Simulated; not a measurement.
# LiRhF6, PBEsol +U: a self-consistent calculation at fixed positions

Program: an electronic-structure code (development build), plane waves with its own PAW datasets. The cell is strained, with displaced atoms. It was generated, and needn't be a real material.

## Input

Lengths are in Å, energies in eV and positions fractional. Keys for the starting density, mixing and convergence are left out.

```yaml
crystal:
  lattice:
    - [2.470606, 4.442213, 0.045618]
    - [-2.568729, 4.498864, 0.049902]
    - [0.028852, -2.930709, 4.621878]
  atoms:
    - { symbol: Li, position: [0.484502, 0.518991, 0.492932] }
    - { symbol: Rh, position: [0.964692, 0.018803, 0.001653], spin: 1.0 }
    - { symbol: F, position: [0.215406, 0.895032, 0.773486] }
    - { symbol: F, position: [0.65144, 0.238357, 0.741438] }
    - { symbol: F, position: [0.899791, 0.632841, 0.767437] }
    - { symbol: F, position: [0.737454, 0.114825, 0.249489] }
    - { symbol: F, position: [0.388347, 0.730211, 0.244099] }
    - { symbol: F, position: [0.098568, 0.366609, 0.226786] }
kpoints:
  mp_grid: { grid: [4, 4, 4], shift: [0.5, 0.0, 0.0] }
magnetization:
  spin_polarized: true
scf:
  occupations: { method: fermi_dirac, width: 0.0652 }
hamiltonian:
  pseudopotentials: { kind: paw }
  xc: pbesol
  hubbard:
    projectors: all-electron-ortho-atomic
    sites:
      - { species: Rh, l: d, u_eff: 1.72 }
      - { species: F, l: p, u_eff: 0.0 }
    v: [{ species: [Rh, F], l: [d, p], v: 1.53, r_cut: 2.211 }]
basis:
  ecutwfc: 420
```

## Result

- Free energy: -11342.2348 eV per cell, -1417.7794 eV per atom (its zero depends on the PAW datasets)
- Energy extrapolated to zero smearing: -11342.2347 eV per cell
- Valence electrons: 62
- k-points at the start of the run: 32
- Spin: collinear
- Total spin moment of the cell: about 2.0 μB

Electrons near each atom are the smooth valence density's integral over a sphere (radii in Å: Li 1.40, Rh 1.40, F 0.96). The spheres may overlap, only waves up to 11 Å⁻¹ are summed, and the values aren't ionic charges. The spin moments are the program's own, from other spheres that don't overlap.

| Atom | Electrons | Spin moment, μB |
|---|---|---|
| Li 1 | 3.32 | 0.00 |
| Rh 2 | 16.89 | 0.90 |
| F 3 | 6.66 | 0.13 |
| F 4 | 6.67 | 0.12 |
| F 5 | 6.63 | 0.12 |
| F 6 | 6.63 | 0.17 |
| F 7 | 6.60 | 0.06 |
| F 8 | 6.63 | 0.13 |

Long-wave Fourier components of the smooth valence density, as the integral over the cell of the density times exp(-iG·r), in electrons:

| h k l | d, Å | Re | Im |
|---|---|---|---|
| 0 0 1 | 4.653 | 13.6 | -0.35 |
| 0 1 0 | 4.238 | 11.5 | -1.51 |
| 1 1 -1 | 4.230 | 11.5 | -0.52 |
| 1 0 0 | 4.162 | 12.7 | 3.74 |
| 1 1 0 | 3.800 | 19.4 | 1.80 |
| 0 1 -1 | 3.721 | 17.8 | -2.05 |
| 1 0 -1 | 3.675 | 18.8 | -1.39 |
| 0 1 1 | 2.757 | 7.11 | 0.56 |
| 1 0 1 | 2.734 | 8.84 | 3.55 |
| 1 1 -2 | 2.722 | 5.81 | -0.51 |
| 1 2 -1 | 2.590 | -5.22 | -0.56 |
| 2 1 -1 | 2.540 | -1.07 | 0.19 |
| 1 -1 0 | 2.519 | -3.43 | 3.87 |
| 1 1 1 | 2.391 | 4.51 | 0.87 |

This state isn't known to be the ground state.
